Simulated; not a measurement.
# MnFe2Si, PBE0: a self-consistent calculation at fixed positions

Program: an electronic-structure code (development build), plane waves with its own PAW datasets. The cell matches entry 1539791 of the Crystallography Open Database, at 1.040 times its volume per atom.

## Input

Lengths are in Å, energies in eV and positions fractional. Keys for the starting density, mixing and convergence are left out.

```yaml
crystal:
  lattice:
    - [0.0, 2.832148, 2.832148]
    - [2.832148, 0.0, 2.832148]
    - [2.832148, 2.832148, 0.0]
  atoms:
    - { symbol: Mn, position: [0.0, 0.0, 0.0] }
    - { symbol: Fe, position: [0.25, 0.25, 0.25] }
    - { symbol: Fe, position: [0.75, 0.75, 0.75] }
    - { symbol: Si, position: [0.5, 0.5, 0.5] }
kpoints:
  mp_grid: { grid: [3, 3, 3], shift: [0, 0, 0] }
magnetization:
  spin_polarized: false
scf:
  occupations: { method: fermi_dirac }
hamiltonian:
  pseudopotentials: { kind: paw }
  xc: pbe0
basis:
  ecutwfc: 420
```

## Result

The hybrid ran on the mesh above. Its free energy and density were then corrected to a 6×6×6 mesh, by adding the change that a PBE run showed between the two meshes.

- Free energy: -13488.7500 eV per cell, -3372.1875 eV per atom (its zero depends on the PAW datasets)
- Valence electrons: 51
- k-points at the start of the run: 4
- Spin: not polarised

Electrons near each atom are the smooth valence density's integral over a sphere (radii in Å: Mn 1.40, Fe 1.40, Si 1.40). The spheres may overlap, only waves up to 11 Å⁻¹ are summed, and the values aren't ionic charges.

| Atom | Electrons |
|---|---|
| Mn 1 | 14.96 |
| Fe 2 | 16.20 |
| Fe 3 | 16.20 |
| Si 4 | 3.79 |

Long-wave Fourier components of the smooth valence density, as its integral over the cell times exp(-iG·r), in electrons:

| h k l | d, Å | Re | Im |
|---|---|---|---|
| 0 0 1 | 3.270 | 9.62 | 0.00 |
| 0 1 0 | 3.270 | 9.62 | 0.00 |
| 1 0 0 | 3.270 | 9.62 | 0.00 |
| 1 1 1 | 3.270 | 9.62 | 0.00 |
| 0 1 1 | 2.832 | -11.3 | 0.00 |
| 1 0 1 | 2.832 | -11.3 | 0.00 |
| 1 1 0 | 2.832 | -11.3 | 0.00 |
| 0 1 -1 | 2.003 | 24.1 | 0.00 |
| 1 0 -1 | 2.003 | 24.1 | 0.00 |
| 1 1 2 | 2.003 | 24.1 | 0.00 |
| 1 2 1 | 2.003 | 24.1 | 0.00 |
| 1 -1 0 | 2.003 | 24.1 | 0.00 |
| 2 1 1 | 2.003 | 24.1 | 0.00 |
| 0 1 2 | 1.708 | 6.38 | 0.00 |

A later search on this cell and these settings reached a state 51 meV per atom lower, so the state above isn't the ground state.
